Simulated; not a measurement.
# NNiLi, LDA: a self-consistent calculation at fixed positions

Program: an electronic-structure code (development build), plane waves with its own PAW datasets. The cell is a known structure type with other elements put in, at an estimated volume. It was generated, and needn't be a real material.

## Input

Lengths are in Å, energies in eV and positions fractional. Keys for the starting density, mixing and convergence are left out.

```yaml
crystal:
  lattice:
    - [0.0, 2.36240224, 2.36240224]
    - [2.36240224, 0.0, 2.36240224]
    - [2.36240224, 2.36240224, 0.0]
  atoms:
    - { symbol: "N", position: [0.0, 0.0, 0.0] }
    - { symbol: Ni, position: [0.75, 0.75, 0.75], spin: 2, spin_axis: [1.0, 0.0, 0.0] }
    - { symbol: Li, position: [0.25, 0.25, 0.25] }
kpoints:
  mp_grid: { grid: [7, 7, 7], shift: [0.0, 0.0, 0.0] }
magnetization:
  noncollinear: true
  spin_orbit: false
  spin_spiral: { q: [0.125, 0.0, 0.0] }
scf:
  occupations: { method: fermi_dirac, width: 0.0341 }
hamiltonian:
  pseudopotentials: { kind: paw }
  xc: lda
basis:
  ecutwfc: 420
```

## Result

- Free energy: -6349.0674 eV per cell, -2116.3558 eV per atom (its zero depends on the PAW datasets)
- Energy extrapolated to zero smearing: -6349.0629 eV per cell
- Valence electrons: 26
- k-points at the start of the run: 44
- Spin: spinor wavefunctions, with every site's spin moment under 0.01 μB

Electrons near each atom are the smooth valence density's integral over a sphere (radii in Å: N 1.02, Ni 1.38, Li 1.40). The spheres may overlap, only waves up to 11 Å⁻¹ are summed, and the values aren't ionic charges.

| Atom | Electrons |
|---|---|
| N 1 | 4.81 |
| Ni 2 | 18.05 |
| Li 3 | 4.10 |

Long-wave Fourier components of the smooth valence density, as the integral over the cell of the density times exp(-iG·r), in electrons:

| h k l | d, Å | Re | Im |
|---|---|---|---|
| 0 0 1 | 2.728 | 3.09 | 11.1 |
| 0 1 0 | 2.728 | 3.09 | 11.1 |
| 1 0 0 | 2.728 | 3.09 | 11.1 |
| 1 1 1 | 2.728 | 3.09 | -11.1 |
| 0 1 1 | 2.362 | -10.9 | 0.00 |
| 1 0 1 | 2.362 | -10.9 | 0.00 |
| 1 1 0 | 2.362 | -10.9 | 0.00 |
| 0 1 -1 | 1.671 | 11.5 | 0.00 |
| 1 0 -1 | 1.671 | 11.5 | 0.00 |
| 1 1 2 | 1.671 | 11.5 | 0.00 |
| 1 2 1 | 1.671 | 11.5 | 0.00 |
| 1 -1 0 | 1.671 | 11.5 | 0.00 |
| 2 1 1 | 1.671 | 11.5 | 0.00 |
| 0 1 2 | 1.425 | 0.82 | -6.16 |

This state isn't known to be the ground state.
